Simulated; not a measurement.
# O2GdH, PBE +U: a self-consistent calculation at fixed positions

Program: an electronic-structure code (development build), plane waves with its own PAW datasets. The cell is a crystal's, with a point defect. It was generated, and needn't be a real material.

## Input

Lengths are in Å, energies in eV and positions fractional. Keys for the starting density, mixing and convergence are left out.

```yaml
crystal:
  lattice:
    - [3.711309, -0.029656, 0.011722]
    - [-0.029656, 3.6583, 0.044672]
    - [0.011722, 0.044672, 3.642904]
  atoms:
    - { symbol: O, position: [0.474115, 0.53145, 0.988322] }
    - { symbol: O, position: [0.50855, 0.992172, 0.510094] }
    - { symbol: Gd, position: [0.00368, 0.016807, 0.980926] }
    - { symbol: H, position: [0.503872, 0.503307, 0.493118] }
kpoints:
  mp_grid: { grid: [5, 5, 5], shift: [0.0, 0.0, 0.0] }
magnetization:
  spin_polarized: false
scf:
  occupations: { method: gaussian, width: 0.0803 }
hamiltonian:
  pseudopotentials: { kind: paw }
  xc: pbe
  hubbard:
    projectors: all-electron-ortho-atomic
    sites: [{ species: Gd, l: f, u_eff: 3.17 }]
basis:
  ecutwfc: 420
```

## Result

- Free energy: -10474.7968 eV per cell, -2618.6992 eV per atom (its zero depends on the PAW datasets)
- Energy extrapolated to zero smearing: -10474.7875 eV per cell
- Valence electrons: 31
- k-points at the start of the run: 63
- Spin: not polarised

Electrons near each atom are the smooth valence density's integral over a sphere (radii in Å: O 0.95, Gd 1.40, H 0.66). The spheres may overlap, only waves up to 11 Å⁻¹ are summed, and the values aren't ionic charges.

| Atom | Electrons |
|---|---|
| O 1 | 5.51 |
| O 2 | 5.50 |
| Gd 3 | 15.70 |
| H 4 | 0.40 |

Eigenvalues of the Hubbard occupation matrices (for one spin):

- Gd 3 4f: 0.01 0.01 0.02 0.72 0.99 1.00 1.00

Long-wave Fourier components of the smooth valence density, as its integral over the cell times exp(-iG·r), in electrons:

| h k l | d, Å | Re | Im |
|---|---|---|---|
| 1 0 0 | 3.711 | 1.50 | -0.82 |
| 0 1 0 | 3.657 | 11.6 | -0.05 |
| 0 0 1 | 3.642 | 11.5 | 2.11 |
| 1 -1 0 | 2.626 | 9.53 | 2.62 |
| 0 1 1 | 2.613 | 1.67 | 0.70 |
| 1 0 1 | 2.608 | 9.76 | -0.51 |
| 1 0 -1 | 2.591 | 9.59 | -1.68 |
| 1 1 0 | 2.584 | 9.56 | -1.29 |
| 0 1 -1 | 2.550 | 1.48 | -1.44 |
| 1 -1 -1 | 2.143 | 13.4 | 0.55 |
| 1 1 1 | 2.130 | 13.4 | -0.17 |
| 1 -1 1 | 2.117 | 12.8 | 2.27 |
| 1 1 -1 | 2.086 | 12.8 | -1.87 |
| 2 0 0 | 1.855 | 11.0 | 0.27 |

This state isn't known to be the ground state.
